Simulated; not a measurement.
# AgO2FeAuCrS2, r2SCAN: a self-consistent calculation at fixed positions

Program: an electronic-structure code (development build), plane waves with its own PAW datasets. The cell is a stack of two films. It was generated, and needn't be a real material.

## Input

Lengths are in Å, energies in eV and positions fractional. Keys for the starting density, mixing and convergence are left out.

```yaml
crystal:
  lattice:
    - [7.402459, 0.067653, -0.2489]
    - [0.030316, 3.264385, 0.028119]
    - [-0.198214, 0.049971, 6.091764]
  atoms:
    - { symbol: Ag, position: [0.429353, 0.781601, 0.26307] }
    - { symbol: O, position: [0.680823, 0.778746, 0.119184] }
    - { symbol: O, position: [0.006389, 0.30731, 0.08631] }
    - { symbol: Fe, position: [0.939068, 0.800029, 0.270688], spin: 4.0 }
    - { symbol: Au, position: [0.107489, 0.935632, 0.646989] }
    - { symbol: Cr, position: [0.646938, 0.45145, 0.644573], spin: 3.0 }
    - { symbol: S, position: [0.424152, 0.963215, 0.554063] }
    - { symbol: S, position: [0.823882, 0.945372, 0.773226] }
kpoints:
  mp_grid: { grid: [3, 6, 3], shift: [0.5, 0.5, 0.0] }
magnetization:
  spin_polarized: true
scf:
  occupations: { method: fermi_dirac }
hamiltonian:
  pseudopotentials: { kind: paw }
  xc: r2scan
basis:
  ecutwfc: 500
```

## Result

- Free energy: -31578.6008 eV per cell, -3947.3251 eV per atom (its zero depends on the PAW datasets)
- Energy extrapolated to zero smearing: -31578.5669 eV per cell
- Valence electrons: 92
- k-points at the start of the run: 27
- Spin: collinear
- Total spin moment of the cell: about 2.0 μB

Electrons near each atom are the smooth valence density's integral over a sphere (radii in Å: Ag 1.40, O 0.95, Fe 1.40, Au 1.40, Cr 1.40, S 1.32). The spheres may overlap, only waves up to 11 Å⁻¹ are summed, and the values aren't ionic charges. The spin moments are the program's own, from other spheres that don't overlap.

| Atom | Electrons | Spin moment, μB |
|---|---|---|
| Ag 1 | 18.59 | 0.06 |
| O 2 | 5.48 | 0.56 |
| O 3 | 5.51 | 0.51 |
| Fe 4 | 15.13 | 3.65 |
| Au 5 | 17.90 | 0.07 |
| Cr 6 | 13.56 | -2.87 |
| S 7 | 6.32 | 0.04 |
| S 8 | 5.59 | 0.17 |

Long-wave Fourier components of the smooth valence density, as its integral over the cell times exp(-iG·r), in electrons:

| h k l | d, Å | Re | Im |
|---|---|---|---|
| 1 0 0 | 7.389 | 4.76 | 4.73 |
| 0 0 1 | 6.081 | -15.9 | -8.32 |
| 1 0 -1 | 4.856 | 4.90 | 0.66 |
| 1 0 1 | 4.550 | 2.20 | 11.0 |
| 2 0 0 | 3.695 | 19.7 | -2.51 |
| 0 1 0 | 3.264 | 13.2 | 27.9 |
| 2 0 -1 | 3.255 | -31.6 | 24.4 |
| 2 0 1 | 3.068 | 26.8 | -11.4 |
| 0 0 2 | 3.041 | -27.0 | -25.1 |
| 1 1 0 | 3.007 | 13.4 | -14.0 |
| 1 -1 0 | 2.964 | 9.71 | -9.59 |
| 0 1 1 | 2.897 | 16.3 | -5.43 |
| 1 0 -2 | 2.880 | -3.55 | 1.36 |
| 0 1 -1 | 2.855 | -24.7 | -3.04 |

This state isn't known to be the ground state.
